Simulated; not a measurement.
# Se4Ag2Al2, a composed functional: a self-consistent calculation at fixed positions

Program: an electronic-structure code (development build), plane waves with its own PAW datasets. The cell is a known structure type with other elements put in, then strained and with its atoms displaced. It was generated, and needn't be a real material.

## Input

Lengths are in Å, energies in eV and positions fractional. Keys for the starting density, mixing and convergence are left out.

```yaml
crystal:
  lattice:
    - [-0.018829, 5.662417, 0.029682]
    - [5.734128, -0.018829, -0.013289]
    - [2.87057, 2.792936, -5.490784]
  atoms:
    - { symbol: Se, position: [0.376167, 0.422255, 0.734196] }
    - { symbol: Se, position: [0.637314, 0.109758, 0.245033] }
    - { symbol: Se, position: [0.883281, 0.852707, 0.717602] }
    - { symbol: Se, position: [0.136555, 0.623207, 0.229641] }
    - { symbol: Ag, position: [0.026498, 0.0342, 0.991557] }
    - { symbol: Ag, position: [0.724662, 0.236302, 0.494348] }
    - { symbol: Al, position: [0.484626, 0.501024, 0.007752] }
    - { symbol: Al, position: [0.232656, 0.697705, 0.505873] }
kpoints:
  mp_grid: { grid: [2, 2, 2], shift: [0, 0, 0] }
magnetization:
  spin_polarized: false
scf:
  occupations: { method: fermi_dirac }
hamiltonian:
  pseudopotentials: { kind: paw }
  xc:
    exchange: hjs_pbesol
    correlation: pbesol
    exx: { coeff: 0.336, omega: 0.234 }
basis:
  ecutwfc: 420
```

## Result

The hybrid ran on the mesh above. Its free energy and density were then corrected to a 4×4×4 mesh, by adding the change that a PBEsol run showed between the two meshes.

- Free energy: -37940.8759 eV per cell, -4742.6095 eV per atom (its zero depends on the PAW datasets)
- Valence electrons: 108
- k-points at the start of the run: 8
- Spin: not polarised

Electrons near each atom are the smooth valence density's integral over a sphere (radii in Å: Se 1.40, Ag 1.40, Al 1.40). The spheres may overlap, only waves up to 11 Å⁻¹ are summed, and the values aren't ionic charges.

| Atom | Electrons |
|---|---|
| Se 1 | 15.48 |
| Se 2 | 15.32 |
| Se 3 | 15.23 |
| Se 4 | 15.33 |
| Ag 5 | 18.33 |
| Ag 6 | 18.35 |
| Al 7 | 2.24 |
| Al 8 | 2.47 |

Long-wave Fourier components of the smooth valence density, as the integral over the cell of the density times exp(-iG·r), in electrons:

| h k l | d, Å | Re | Im |
|---|---|---|---|
| 0 0 1 | 5.499 | -2.03 | 0.06 |
| 0 1 1 | 5.094 | 7.95 | 6.61 |
| 0 1 0 | 5.075 | 12.2 | -12.7 |
| 1 0 0 | 5.056 | 12.5 | 11.3 |
| 1 0 1 | 5.013 | 18.1 | -17.8 |
| 1 -1 0 | 4.042 | -0.51 | 4.44 |
| 1 1 1 | 4.016 | 0.60 | -8.93 |
| 1 -1 -1 | 3.274 | 21.0 | -44.1 |
| 1 1 0 | 3.249 | 29.4 | 43.8 |
| 1 -1 1 | 3.240 | 24.3 | 47.6 |
| 1 1 2 | 3.236 | 34.0 | -43.4 |
| 0 1 2 | 3.095 | 21.0 | -16.5 |
| 1 0 -1 | 3.092 | 13.0 | -17.0 |
| 0 1 -1 | 3.082 | 13.3 | 12.4 |

This state isn't known to be the ground state.
